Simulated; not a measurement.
# YRu3B2, PBE +U with spin-orbit coupling: a self-consistent calculation at fixed positions

Program: an electronic-structure code (development build), plane waves with its own PAW datasets. The cell is a known structure type with other elements put in, at an estimated volume. It was generated, and needn't be a real material.

## Input

Lengths are in Å, energies in eV and positions fractional. Keys for the starting density, mixing and convergence are left out.

```yaml
crystal:
  lattice:
    - [5.484935, 0.0, 0.0]
    - [-2.742468, 4.750098, 0.0]
    - [0.0, 0.0, 2.96483]
  atoms:
    - { symbol: "Y", position: [0.0, 0.0, 0.0] }
    - { symbol: Ru, position: [0.5, 0.0, 0.5] }
    - { symbol: Ru, position: [0.5, 0.5, 0.5] }
    - { symbol: Ru, position: [0.0, 0.5, 0.5] }
    - { symbol: B, position: [0.3333, 0.6667, 0.0] }
    - { symbol: B, position: [0.6666, 0.3333, 0.0] }
kpoints:
  mp_grid: { grid: [4, 4, 6], shift: [0.0, 0.0, 0.5] }
magnetization:
  noncollinear: true
  spin_orbit: true
scf:
  occupations: { method: fermi_dirac }
hamiltonian:
  pseudopotentials: { kind: paw_fr }
  xc: pbe
  hubbard:
    projectors: all-electron-ortho-atomic
    sites: [{ species: Ru, l: d, u_eff: 6.03 }]
    double_counting: amf
basis:
  ecutwfc: 420
```

## Result

- Free energy: -21805.5587 eV per cell, -3634.2598 eV per atom (its zero depends on the PAW datasets)
- Energy extrapolated to zero smearing: -21805.5201 eV per cell
- Valence electrons: 65
- k-points at the start of the run: 21
- Spin: spinor wavefunctions, with every site's spin moment under 0.01 μB

Electrons near each atom are the smooth valence density's integral over a sphere (radii in Å: Y 1.40, Ru 1.40, B 1.15). The spheres may overlap, only waves up to 11 Å⁻¹ are summed, and the values aren't ionic charges.

| Atom | Electrons |
|---|---|
| Y 1 | 8.99 |
| Ru 2 | 15.57 |
| Ru 3 | 15.57 |
| Ru 4 | 15.57 |
| B 5 | 3.28 |
| B 6 | 3.28 |

Eigenvalues of the Hubbard occupation matrices (spin and orbital together):

- Ru 2 4d: 0.50 0.50 0.67 0.67 0.75 0.75 0.78 0.78 0.91 0.91
- Ru 3 4d: 0.50 0.50 0.67 0.67 0.75 0.75 0.78 0.78 0.91 0.91
- Ru 4 4d: 0.50 0.50 0.67 0.67 0.75 0.75 0.78 0.78 0.91 0.91

Long-wave Fourier components of the smooth valence density, as its integral over the cell times exp(-iG·r), in electrons:

| h k l | d, Å | Re | Im |
|---|---|---|---|
| 0 1 0 | 4.750 | -7.27 | 0.00 |
| 1 -1 0 | 4.750 | -7.27 | 0.00 |
| 1 0 0 | 4.750 | -7.27 | 0.00 |
| 0 0 1 | 2.965 | -20.6 | 0.00 |
| 1 -2 0 | 2.743 | -2.01 | 0.00 |
| 1 1 0 | 2.743 | -2.01 | 0.00 |
| 2 -1 0 | 2.743 | -2.01 | 0.00 |
| 0 1 1 | 2.515 | 11.1 | 0.00 |
| 0 1 -1 | 2.515 | 11.1 | 0.00 |
| 1 0 1 | 2.515 | 11.1 | 0.00 |
| 1 0 -1 | 2.515 | 11.1 | 0.00 |
| 1 -1 1 | 2.515 | 11.1 | 0.00 |
| 1 -1 -1 | 2.515 | 11.1 | 0.00 |
| 0 2 0 | 2.375 | 25.2 | 0.00 |

A later search on this cell and these settings reached a state 89 meV per atom lower, so the state above isn't the ground state.
